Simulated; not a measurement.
# S4Sb4I4, PBE with spin-orbit coupling: a self-consistent calculation at fixed positions

Program: an electronic-structure code (development build), plane waves with its own PAW datasets. The cell is strained, with displaced atoms. It was generated, and needn't be a real material.

## Input

Lengths are in Å, energies in eV and positions fractional. Keys for the starting density, mixing and convergence are left out.

```yaml
crystal:
  lattice:
    - [8.578875, -0.027798, 0.061168]
    - [-0.03307, 10.38533, 0.083165]
    - [0.029972, 0.034254, 4.141222]
  atoms:
    - { symbol: S, position: [0.825166, 0.04413, 0.309724] }
    - { symbol: S, position: [0.169205, 0.939387, 0.775173] }
    - { symbol: S, position: [0.328122, 0.430248, 0.254152] }
    - { symbol: S, position: [0.676255, 0.553731, 0.715027] }
    - { symbol: Sb, position: [0.135933, 0.115042, 0.259263] }
    - { symbol: Sb, position: [0.889064, 0.860801, 0.75995] }
    - { symbol: Sb, position: [0.631244, 0.375161, 0.159448] }
    - { symbol: Sb, position: [0.383466, 0.639109, 0.79049] }
    - { symbol: I, position: [0.513019, 0.806695, 0.255601] }
    - { symbol: I, position: [0.497977, 0.197994, 0.675262] }
    - { symbol: I, position: [0.005281, 0.678604, 0.256045] }
    - { symbol: I, position: [0.014397, 0.317939, 0.769461] }
kpoints:
  mp_grid: { grid: [2, 2, 4], shift: [0.5, 0.5, 0.5] }
magnetization:
  noncollinear: true
  spin_orbit: true
scf:
  occupations: { method: fermi_dirac, width: 0.0739 }
hamiltonian:
  pseudopotentials: { kind: paw_fr }
  xc: pbe
basis:
  ecutwfc: 420
```

## Result

- Free energy: -59621.7057 eV per cell, -4968.4755 eV per atom (its zero depends on the PAW datasets)
- Energy extrapolated to zero smearing: -59621.7056 eV per cell
- Valence electrons: 152
- k-points at the start of the run: 8
- Spin: spinor wavefunctions, with every site's spin moment under 0.01 μB

Electrons near each atom are the smooth valence density's integral over a sphere (radii in Å: S 1.32, Sb 1.40, I 1.40). The spheres may overlap, only waves up to 11 Å⁻¹ are summed, and the values aren't ionic charges.

| Atom | Electrons |
|---|---|
| S 1 | 5.11 |
| S 2 | 5.22 |
| S 3 | 5.09 |
| S 4 | 5.18 |
| Sb 5 | 12.77 |
| Sb 6 | 12.88 |
| Sb 7 | 12.85 |
| Sb 8 | 12.82 |
| I 9 | 15.10 |
| I 10 | 15.09 |
| I 11 | 15.08 |
| I 12 | 15.04 |

Long-wave Fourier components of the smooth valence density, as its integral over the cell times exp(-iG·r), in electrons:

| h k l | d, Å | Re | Im |
|---|---|---|---|
| 0 1 0 | 10.384 | -2.10 | 2.01 |
| 1 0 0 | 8.578 | 0.13 | -1.32 |
| 1 -1 0 | 6.635 | 13.5 | -3.45 |
| 1 1 0 | 6.592 | 9.27 | -0.47 |
| 0 2 0 | 5.192 | -28.6 | 1.75 |
| 1 -2 0 | 4.455 | 26.5 | -0.42 |
| 1 2 0 | 4.429 | -17.1 | 1.29 |
| 2 0 0 | 4.289 | 42.6 | -4.96 |
| 0 0 1 | 4.141 | 1.79 | 0.08 |
| 2 -1 0 | 3.974 | 23.2 | -3.38 |
| 2 1 0 | 3.955 | -27.3 | 3.75 |
| 0 1 1 | 3.868 | 1.84 | 0.52 |
| 0 1 -1 | 3.825 | -17.6 | 4.17 |
| 1 0 1 | 3.750 | 1.58 | 1.94 |

This state isn't known to be the ground state.
